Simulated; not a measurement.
# O4Cl2Cd2Bi2, r2SCAN: a self-consistent calculation at fixed positions

Program: an electronic-structure code (development build), plane waves with its own PAW datasets. The cell is strained, with displaced atoms. It was generated, and needn't be a real material.

## Input

Lengths are in Å, energies in eV and positions fractional. Keys for the starting density, mixing and convergence are left out.

```yaml
crystal:
  lattice:
    - [7.644003, -0.113671, 0.034923]
    - [-0.062016, 4.105385, 0.031443]
    - [-1.192704, 0.063237, 5.813191]
  atoms:
    - { symbol: O, position: [0.802504, 0.210341, 0.564473] }
    - { symbol: O, position: [0.148178, 0.730503, 0.455183] }
    - { symbol: O, position: [0.398343, 0.251074, 0.558402] }
    - { symbol: O, position: [0.628727, 0.712181, 0.471823] }
    - { symbol: Cl, position: [0.863938, 0.787791, 0.045749] }
    - { symbol: Cl, position: [0.184878, 0.271425, 0.942496] }
    - { symbol: Cd, position: [0.890788, 0.80669, 0.649743] }
    - { symbol: Cd, position: [0.080691, 0.260587, 0.356444] }
    - { symbol: Bi, position: [0.595097, 0.327245, 0.308546] }
    - { symbol: Bi, position: [0.393724, 0.793945, 0.728452] }
kpoints:
  mp_grid: { grid: [3, 5, 3], shift: [0.0, 0.5, 0.0] }
magnetization:
  spin_polarized: false
scf:
  occupations: { method: fermi_dirac }
  lower_state_search: "off"
hamiltonian:
  pseudopotentials: { kind: paw }
  xc: r2scan
basis:
  ecutwfc: 500
```

## Result

- Free energy: -45799.3250 eV per cell, -4579.9325 eV per atom (its zero depends on the PAW datasets)
- Energy extrapolated to zero smearing: -45799.3250 eV per cell
- Valence electrons: 108
- k-points at the start of the run: 23
- Spin: not polarised

Electrons near each atom are the smooth valence density's integral over a sphere (radii in Å: O 0.95, Cl 1.28, Cd 1.40, Bi 1.40). The spheres may overlap, only waves up to 11 Å⁻¹ are summed, and the values aren't ionic charges.

| Atom | Electrons |
|---|---|
| O 1 | 5.82 |
| O 2 | 5.65 |
| O 3 | 5.68 |
| O 4 | 5.85 |
| Cl 5 | 6.27 |
| Cl 6 | 6.23 |
| Cd 7 | 19.22 |
| Cd 8 | 18.66 |
| Bi 9 | 13.18 |
| Bi 10 | 12.63 |

Long-wave Fourier components of the smooth valence density, as its integral over the cell times exp(-iG·r), in electrons:

| h k l | d, Å | Re | Im |
|---|---|---|---|
| 1 0 0 | 7.493 | 12.7 | 2.60 |
| 0 0 1 | 5.818 | -37.6 | 3.21 |
| 1 0 -1 | 5.106 | -3.09 | -2.34 |
| 1 0 1 | 4.213 | -5.13 | -6.66 |
| 0 1 0 | 4.104 | 2.38 | -0.36 |
| 2 0 0 | 3.747 | 8.76 | 1.59 |
| 1 -1 0 | 3.640 | 17.3 | 1.19 |
| 1 1 0 | 3.560 | -5.03 | 2.74 |
| 2 0 -1 | 3.475 | 33.2 | 10.6 |
| 0 1 1 | 3.378 | -29.7 | 13.4 |
| 0 1 -1 | 3.329 | 29.0 | -8.92 |
| 1 -1 -1 | 3.249 | -4.14 | 0.45 |
| 1 1 -1 | 3.150 | 4.66 | 0.46 |
| 1 -1 1 | 2.945 | -0.42 | -0.69 |

This state isn't known to be the ground state.
